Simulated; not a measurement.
# Be4C2, PBE: a self-consistent calculation at fixed positions

Program: an electronic-structure code (development build), plane waves with its own PAW datasets. The cell is a crystal's, with a point defect. It was generated, and needn't be a real material.

## Input

Lengths are in Å, energies in eV and positions fractional. Keys for the starting density, mixing and convergence are left out.

```yaml
crystal:
  lattice:
    - [-2.181711, 0.002172, 2.193633]
    - [2.141303, 0.011446, 2.153225]
    - [0.009274, 4.349682, 0.013617]
  atoms:
    - { symbol: Be, position: [0.079513, 0.512623, 0.249392] }
    - { symbol: C, position: [0.423907, 0.100286, 0.738742] }
    - { symbol: Be, position: [0.969859, 0.513955, 0.758577] }
    - { symbol: Be, position: [0.463929, 0.0338, 0.258629] }
    - { symbol: C, position: [0.931843, 0.980385, 0.038854] }
    - { symbol: Be, position: [0.623204, 0.465278, 0.493669] }
kpoints:
  mp_grid: { grid: [6, 6, 4], shift: [0.5, 0.5, 0.5] }
magnetization:
  spin_polarized: false
scf:
  occupations: { method: fermi_dirac }
  lower_state_search: "off"
hamiltonian:
  pseudopotentials: { kind: paw }
  xc: pbe
basis:
  ecutwfc: 420
```

## Result

- Free energy: -864.7902 eV per cell, -144.1317 eV per atom (its zero depends on the PAW datasets)
- Energy extrapolated to zero smearing: -864.7749 eV per cell
- Valence electrons: 16
- k-points at the start of the run: 72
- Spin: not polarised

Electrons near each atom are the smooth valence density's integral over a sphere (radii in Å: Be 1.31, C 1.06). The spheres may overlap, only waves up to 11 Å⁻¹ are summed, and the values aren't ionic charges.

| Atom | Electrons |
|---|---|
| Be 1 | 3.28 |
| C 2 | 3.69 |
| Be 3 | 2.95 |
| Be 4 | 3.16 |
| C 5 | 3.93 |
| Be 6 | 3.56 |

Long-wave Fourier components of the smooth valence density, as its integral over the cell times exp(-iG·r), in electrons:

| h k l | d, Å | Re | Im |
|---|---|---|---|
| 0 0 1 | 4.350 | 1.48 | 1.00 |
| 1 0 0 | 3.094 | 0.16 | 0.10 |
| 0 1 0 | 3.037 | 2.69 | -1.28 |
| 1 0 1 | 2.523 | 2.83 | -1.18 |
| 1 0 -1 | 2.519 | 1.46 | 2.22 |
| 0 1 1 | 2.499 | 3.14 | 1.20 |
| 0 1 -1 | 2.481 | 1.01 | -0.20 |
| 0 0 2 | 2.175 | -0.47 | -1.01 |
| 1 1 0 | 2.173 | -0.45 | 1.01 |
| 1 -1 0 | 2.161 | 0.40 | -1.13 |
| 1 1 1 | 1.949 | 1.04 | -0.63 |
| 1 1 -1 | 1.939 | 0.92 | 1.85 |
| 1 -1 -1 | 1.939 | 0.01 | 1.22 |
| 1 -1 1 | 1.932 | 2.14 | -0.20 |

This state isn't known to be the ground state.
